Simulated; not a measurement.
# SiSrP2O8, r2SCAN: a self-consistent calculation at fixed positions

Program: an electronic-structure code (development build), plane waves with its own PAW datasets. The cell is a known structure type with other elements put in, at an estimated volume. It was generated, and needn't be a real material.

## Input

Lengths are in Å, energies in eV and positions fractional. Keys for the starting density, mixing and convergence are left out.

```yaml
crystal:
  lattice:
    - [3.869698, 2.49427, 0.0]
    - [3.869698, -2.49427, 0.0]
    - [0.51275, 0.0, -7.216781]
  atoms:
    - { symbol: Si, position: [0.0, 0.0, 0.0] }
    - { symbol: Sr, position: [0.0, 0.0, 0.5] }
    - { symbol: P, position: [0.3665, 0.3665, 0.794] }
    - { symbol: P, position: [0.6335, 0.6335, 0.206] }
    - { symbol: O, position: [0.232, 0.232, 0.9533] }
    - { symbol: O, position: [0.768, 0.768, 0.0467] }
    - { symbol: O, position: [0.3095, 0.3095, 0.6023] }
    - { symbol: O, position: [0.6905, 0.6905, 0.3977] }
    - { symbol: O, position: [0.7283, 0.2341, 0.8132] }
    - { symbol: O, position: [0.7659, 0.2717, 0.1868] }
    - { symbol: O, position: [0.2717, 0.7659, 0.1868] }
    - { symbol: O, position: [0.2341, 0.7283, 0.8132] }
kpoints:
  mp_grid: { grid: [4, 4, 3], shift: [0.0, 0.0, 0.0] }
magnetization:
  spin_polarized: false
scf:
  occupations: { method: fermi_dirac }
  lower_state_search: "off"
hamiltonian:
  pseudopotentials: { kind: paw }
  xc: r2scan
basis:
  ecutwfc: 500
```

## Result

- Free energy: -10273.6486 eV per cell, -856.1374 eV per atom (its zero depends on the PAW datasets)
- Energy extrapolated to zero smearing: -10273.6486 eV per cell
- Valence electrons: 72
- k-points at the start of the run: 17
- Spin: not polarised

Electrons near each atom are the smooth valence density's integral over a sphere (radii in Å: Si 1.40, Sr 1.40, P 1.39, O 0.95). The spheres may overlap, only waves up to 11 Å⁻¹ are summed, and the values aren't ionic charges.

| Atom | Electrons |
|---|---|
| Si 1 | 5.26 |
| Sr 2 | 8.00 |
| P 3 | 10.38 |
| P 4 | 10.38 |
| O 5 | 6.06 |
| O 6 | 6.06 |
| O 7 | 5.97 |
| O 8 | 5.97 |
| O 9 | 6.02 |
| O 10 | 6.02 |
| O 11 | 6.02 |
| O 12 | 6.02 |

Long-wave Fourier components of the smooth valence density, as its integral over the cell times exp(-iG·r), in electrons:

| h k l | d, Å | Re | Im |
|---|---|---|---|
| 0 0 1 | 7.217 | 7.42 | 0.00 |
| 0 1 0 | 4.190 | 1.52 | 0.00 |
| 1 0 0 | 4.190 | 1.52 | 0.00 |
| 1 1 0 | 3.860 | 9.19 | 0.00 |
| 0 1 1 | 3.686 | 10.5 | 0.00 |
| 1 0 1 | 3.686 | 10.5 | 0.00 |
| 0 0 2 | 3.608 | 0.48 | 0.00 |
| 0 1 -1 | 3.564 | -12.6 | 0.00 |
| 1 0 -1 | 3.564 | -12.6 | 0.00 |
| 1 1 1 | 3.509 | -11.8 | 0.00 |
| 1 1 -1 | 3.308 | 10.5 | 0.00 |
| 0 1 2 | 2.788 | 4.33 | 0.00 |
| 1 0 2 | 2.788 | 4.33 | 0.00 |
| 1 1 2 | 2.734 | -12.8 | 0.00 |

This state isn't known to be the ground state.
